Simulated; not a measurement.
# Bi2Pb3Te2Se4, a composed functional: a self-consistent calculation at fixed positions

Program: an electronic-structure code (development build), plane waves with its own PAW datasets. The cell is a known structure type with other elements put in, then strained and with its atoms displaced. It was generated, and needn't be a real material.

## Input

Lengths are in Å, energies in eV and positions fractional. Keys for the starting density, mixing and convergence are left out.

```yaml
crystal:
  lattice:
    - [4.324837, -0.010847, -0.002139]
    - [-2.171812, 3.762561, -0.001989]
    - [-2.175824, 1.240838, 20.861518]
  atoms:
    - { symbol: Bi, position: [0.057018, 0.934544, 0.158848] }
    - { symbol: Bi, position: [0.955063, 0.071312, 0.836625] }
    - { symbol: Pb, position: [0.784372, 0.21621, 0.333033] }
    - { symbol: Pb, position: [0.245787, 0.806347, 0.664857] }
    - { symbol: Pb, position: [0.502444, 0.492292, 0.501953] }
    - { symbol: Te, position: [0.662307, 0.297649, 0.073562] }
    - { symbol: Te, position: [0.317237, 0.699687, 0.921024] }
    - { symbol: Se, position: [0.416294, 0.581506, 0.250041] }
    - { symbol: Se, position: [0.596423, 0.419864, 0.749318] }
    - { symbol: Se, position: [0.13393, 0.847038, 0.416095] }
    - { symbol: Se, position: [0.858058, 0.128593, 0.584786] }
kpoints:
  mp_grid: { grid: [5, 5, 1], shift: [0.5, 0.0, 0.5] }
magnetization:
  spin_polarized: false
scf:
  occupations: { method: fermi_dirac }
  lower_state_search: "off"
hamiltonian:
  pseudopotentials: { kind: paw }
  xc:
    exchange: { pbe: { weight: 1.0, kappa: 1.036, mu: 0.2597 } }
    correlation: pbe
basis:
  ecutwfc: 420
```

## Result

- Free energy: -96914.4443 eV per cell, -8810.4040 eV per atom (its zero depends on the PAW datasets)
- Energy extrapolated to zero smearing: -96914.4433 eV per cell
- Valence electrons: 168
- k-points at the start of the run: 13
- Spin: not polarised

Electrons near each atom are the smooth valence density's integral over a sphere (radii in Å: Bi 1.40, Pb 1.40, Te 1.40, Se 1.40). The spheres may overlap, only waves up to 11 Å⁻¹ are summed, and the values aren't ionic charges.

| Atom | Electrons |
|---|---|
| Bi 1 | 12.66 |
| Bi 2 | 12.66 |
| Pb 3 | 11.87 |
| Pb 4 | 11.89 |
| Pb 5 | 11.86 |
| Te 6 | 14.04 |
| Te 7 | 14.04 |
| Se 8 | 14.97 |
| Se 9 | 14.98 |
| Se 10 | 15.00 |
| Se 11 | 15.03 |

Long-wave Fourier components of the smooth valence density, as its integral over the cell times exp(-iG·r), in electrons:

| h k l | d, Å | Re | Im |
|---|---|---|---|
| 0 0 1 | 20.861 | -11.4 | 0.85 |
| 0 0 2 | 10.431 | -10.4 | -0.44 |
| 0 0 3 | 6.954 | -9.06 | 0.01 |
| 0 0 4 | 5.215 | -10.3 | -1.85 |
| 0 0 5 | 4.172 | -6.80 | -1.02 |
| 0 1 0 | 3.751 | 0.74 | 0.13 |
| 1 -1 -1 | 3.750 | -0.40 | -0.43 |
| 1 0 0 | 3.733 | -3.87 | -0.17 |
| 1 -1 0 | 3.730 | -1.75 | -1.49 |
| 0 1 1 | 3.730 | 0.03 | 0.66 |
| 1 0 -1 | 3.715 | -1.99 | -0.66 |
| 0 1 -1 | 3.655 | -7.49 | -2.25 |
| 1 -1 -2 | 3.653 | -2.25 | 0.48 |
| 1 0 1 | 3.636 | -8.89 | -1.61 |

This state isn't known to be the ground state.
